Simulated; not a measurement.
# Br4Pt6Si4, r2SCAN: a self-consistent calculation at fixed positions

Program: an electronic-structure code (development build), plane waves with its own PAW datasets. The cell is a known structure type with other elements put in, at an estimated volume. It was generated, and needn't be a real material.

## Input

Lengths are in Å, energies in eV and positions fractional. Keys for the starting density, mixing and convergence are left out.

```yaml
crystal:
  lattice:
    - [6.700291, 0.0, 0.0]
    - [0.0, 9.16087, 0.0]
    - [0.0, 0.0, 4.255647]
  atoms:
    - { symbol: Br, position: [0.391, 0.16984, 0.0] }
    - { symbol: Br, position: [0.609, 0.83016, 0.0] }
    - { symbol: Br, position: [0.891, 0.33016, 0.0] }
    - { symbol: Br, position: [0.109, 0.66984, 0.0] }
    - { symbol: Pt, position: [0.19141, 0.41333, 0.5] }
    - { symbol: Pt, position: [0.80859, 0.58667, 0.5] }
    - { symbol: Pt, position: [0.69141, 0.08667, 0.5] }
    - { symbol: Pt, position: [0.30859, 0.91333, 0.5] }
    - { symbol: Pt, position: [0.0, 0.0, 0.0] }
    - { symbol: Pt, position: [0.5, 0.5, 0.0] }
    - { symbol: Si, position: [0.0753, 0.1501, 0.5] }
    - { symbol: Si, position: [0.9247, 0.8499, 0.5] }
    - { symbol: Si, position: [0.5753, 0.3499, 0.5] }
    - { symbol: Si, position: [0.4247, 0.6501, 0.5] }
kpoints:
  mp_grid: { grid: [3, 2, 4], shift: [0.5, 0.5, 0.0] }
magnetization:
  spin_polarized: false
scf:
  occupations: { method: fermi_dirac }
  lower_state_search: "off"
hamiltonian:
  pseudopotentials: { kind: paw }
  xc: r2scan
basis:
  ecutwfc: 500
```

## Result

- Free energy: -88943.9090 eV per cell, -6353.1364 eV per atom (its zero depends on the PAW datasets)
- Energy extrapolated to zero smearing: -88943.7646 eV per cell
- Valence electrons: 152
- k-points at the start of the run: 6
- Spin: not polarised

Electrons near each atom are the smooth valence density's integral over a sphere (radii in Å: Br 1.40, Pt 1.40, Si 1.40). The spheres may overlap, only waves up to 11 Å⁻¹ are summed, and the values aren't ionic charges.

| Atom | Electrons |
|---|---|
| Br 1 | 6.04 |
| Br 2 | 6.04 |
| Br 3 | 6.04 |
| Br 4 | 6.04 |
| Pt 5 | 16.86 |
| Pt 6 | 16.86 |
| Pt 7 | 16.86 |
| Pt 8 | 16.86 |
| Pt 9 | 16.97 |
| Pt 10 | 16.97 |
| Si 11 | 3.23 |
| Si 12 | 3.23 |
| Si 13 | 3.23 |
| Si 14 | 3.23 |

Long-wave Fourier components of the smooth valence density, as its integral over the cell times exp(-iG·r), in electrons:

| h k l | d, Å | Re | Im |
|---|---|---|---|
| 1 1 0 | 5.408 | 9.32 | 0.00 |
| 1 -1 0 | 5.408 | 9.32 | 0.00 |
| 0 2 0 | 4.580 | 42.2 | 0.00 |
| 0 0 1 | 4.256 | -17.8 | 0.00 |
| 1 2 0 | 3.781 | 31.8 | 0.00 |
| 1 -2 0 | 3.781 | -31.8 | 0.00 |
| 2 0 0 | 3.350 | -6.10 | 0.00 |
| 1 1 1 | 3.344 | 30.5 | 0.00 |
| 1 1 -1 | 3.344 | 30.5 | 0.00 |
| 1 -1 1 | 3.344 | 30.5 | 0.00 |
| 1 -1 -1 | 3.344 | 30.5 | 0.00 |
| 2 1 0 | 3.146 | -8.13 | 0.00 |
| 2 -1 0 | 3.146 | 8.13 | 0.00 |
| 0 2 1 | 3.118 | -3.37 | 0.00 |

This state isn't known to be the ground state.
